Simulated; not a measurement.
# TiCs2Cl6, r2SCAN: a self-consistent calculation at fixed positions

Program: an electronic-structure code (development build), plane waves with its own PAW datasets. The cell matches entry 1010194 of the Crystallography Open Database, at 0.970 times its volume per atom.

## Input

Lengths are in Å, energies in eV and positions fractional. Keys for the starting density, mixing and convergence are left out.

```yaml
crystal:
  lattice:
    - [0.0, 5.058268, 5.058268]
    - [5.058268, 0.0, 5.058268]
    - [5.058268, 5.058268, 0.0]
  atoms:
    - { symbol: Ti, position: [0.0, 0.0, 0.0] }
    - { symbol: Cs, position: [0.25, 0.25, 0.25] }
    - { symbol: Cs, position: [0.75, 0.75, 0.75] }
    - { symbol: Cl, position: [0.77, 0.23, 0.23] }
    - { symbol: Cl, position: [0.23, 0.77, 0.23] }
    - { symbol: Cl, position: [0.23, 0.77, 0.77] }
    - { symbol: Cl, position: [0.77, 0.23, 0.77] }
    - { symbol: Cl, position: [0.23, 0.23, 0.77] }
    - { symbol: Cl, position: [0.77, 0.77, 0.23] }
kpoints:
  mp_grid: { grid: [3, 3, 3], shift: [0.0, 0.0, 0.0] }
magnetization:
  spin_polarized: false
scf:
  occupations: { method: fermi_dirac, width: 0.0217 }
  lower_state_search: "off"
hamiltonian:
  pseudopotentials: { kind: paw }
  xc: r2scan
basis:
  ecutwfc: 500
```

## Result

- Free energy: -20396.6893 eV per cell, -2266.2988 eV per atom (its zero depends on the PAW datasets)
- Energy extrapolated to zero smearing: -20396.6893 eV per cell
- Valence electrons: 72
- k-points at the start of the run: 4
- Spin: not polarised

Electrons near each atom are the smooth valence density's integral over a sphere (radii in Å: Ti 1.40, Cs 1.40, Cl 1.28). The spheres may overlap, only waves up to 11 Å⁻¹ are summed, and the values aren't ionic charges.

| Atom | Electrons |
|---|---|
| Ti 1 | 11.10 |
| Cs 2 | 6.69 |
| Cs 3 | 6.69 |
| Cl 4 | 6.26 |
| Cl 5 | 6.26 |
| Cl 6 | 6.26 |
| Cl 7 | 6.26 |
| Cl 8 | 6.26 |
| Cl 9 | 6.26 |

Long-wave Fourier components of the smooth valence density, as its integral over the cell times exp(-iG·r), in electrons:

| h k l | d, Å | Re | Im |
|---|---|---|---|
| 0 0 1 | 5.841 | 14.5 | 0.00 |
| 0 1 0 | 5.841 | 14.5 | 0.00 |
| 1 0 0 | 5.841 | 14.5 | 0.00 |
| 1 1 1 | 5.841 | 14.5 | 0.00 |
| 0 1 1 | 5.058 | 9.30 | 0.00 |
| 1 0 1 | 5.058 | 9.30 | 0.00 |
| 1 1 0 | 5.058 | 9.30 | 0.00 |
| 0 1 -1 | 3.577 | 7.93 | 0.00 |
| 1 0 -1 | 3.577 | 7.93 | 0.00 |
| 1 1 2 | 3.577 | 7.93 | 0.00 |
| 1 2 1 | 3.577 | 7.93 | 0.00 |
| 1 -1 0 | 3.577 | 7.93 | 0.00 |
| 2 1 1 | 3.577 | 7.93 | 0.00 |
| 0 1 2 | 3.050 | 6.30 | 0.00 |

This state isn't known to be the ground state.
